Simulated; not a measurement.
# Sn2As4Zn2, r2SCAN with spin-orbit coupling: a self-consistent calculation at fixed positions

Program: an electronic-structure code (development build), plane waves with its own PAW datasets. The cell is strained, with displaced atoms. It was generated, and needn't be a real material.

## Input

Lengths are in Å, energies in eV and positions fractional. Keys for the starting density, mixing and convergence are left out.

```yaml
crystal:
  lattice:
    - [-0.038632, 5.874209, -0.029187]
    - [5.980676, -0.038632, 0.025686]
    - [2.945336, 2.946975, -5.848469]
  atoms:
    - { symbol: Sn, position: [0.541538, 0.506203, 0.958148] }
    - { symbol: Sn, position: [0.235141, 0.739369, 0.510332] }
    - { symbol: As, position: [0.394586, 0.343449, 0.755922] }
    - { symbol: As, position: [0.708126, 0.138753, 0.248557] }
    - { symbol: As, position: [0.880955, 0.881897, 0.713247] }
    - { symbol: As, position: [0.168904, 0.662705, 0.222641] }
    - { symbol: Zn, position: [0.037585, 0.055494, 0.952796] }
    - { symbol: Zn, position: [0.692709, 0.240318, 0.516038] }
kpoints:
  mp_grid: { grid: [4, 4, 3], shift: [0.5, 0.0, 0.0] }
magnetization:
  noncollinear: true
  spin_orbit: true
scf:
  occupations: { method: fermi_dirac, width: 0.0341 }
hamiltonian:
  pseudopotentials: { kind: paw_fr }
  xc: r2scan
basis:
  ecutwfc: 500
```

## Result

- Free energy: -38149.3971 eV per cell, -4768.6746 eV per atom (its zero depends on the PAW datasets)
- Energy extrapolated to zero smearing: -38149.3971 eV per cell
- Valence electrons: 112
- k-points at the start of the run: 24
- Spin: spinor wavefunctions, with every site's spin moment under 0.01 μB

Electrons near each atom are the smooth valence density's integral over a sphere (radii in Å: Sn 1.40, As 1.40, Zn 1.40). The spheres may overlap, only waves up to 11 Å⁻¹ are summed, and the values aren't ionic charges.

| Atom | Electrons |
|---|---|
| Sn 1 | 12.35 |
| Sn 2 | 12.34 |
| As 3 | 14.49 |
| As 4 | 14.14 |
| As 5 | 14.31 |
| As 6 | 14.08 |
| Zn 7 | 11.38 |
| Zn 8 | 11.59 |

Long-wave Fourier components of the smooth valence density, as the integral over the cell of the density times exp(-iG·r), in electrons:

| h k l | d, Å | Re | Im |
|---|---|---|---|
| 0 0 1 | 5.846 | -0.94 | 7.67 |
| 0 1 0 | 5.343 | 2.34 | -3.12 |
| 0 1 1 | 5.306 | -0.45 | -4.06 |
| 1 0 1 | 5.269 | 0.71 | -6.15 |
| 1 0 0 | 5.228 | -1.15 | 1.04 |
| 1 -1 0 | 4.218 | 0.65 | -2.50 |
| 1 1 1 | 4.163 | -2.53 | -20.2 |
| 1 -1 1 | 3.442 | 39.5 | 47.2 |
| 1 -1 -1 | 3.399 | 21.5 | -43.2 |
| 1 1 2 | 3.393 | 31.5 | -36.6 |
| 1 1 0 | 3.390 | 44.5 | 37.5 |
| 0 1 -1 | 3.278 | -7.05 | -3.51 |
| 1 0 2 | 3.263 | -1.79 | -6.38 |
| 0 1 2 | 3.252 | 4.24 | -2.22 |

This state isn't known to be the ground state.
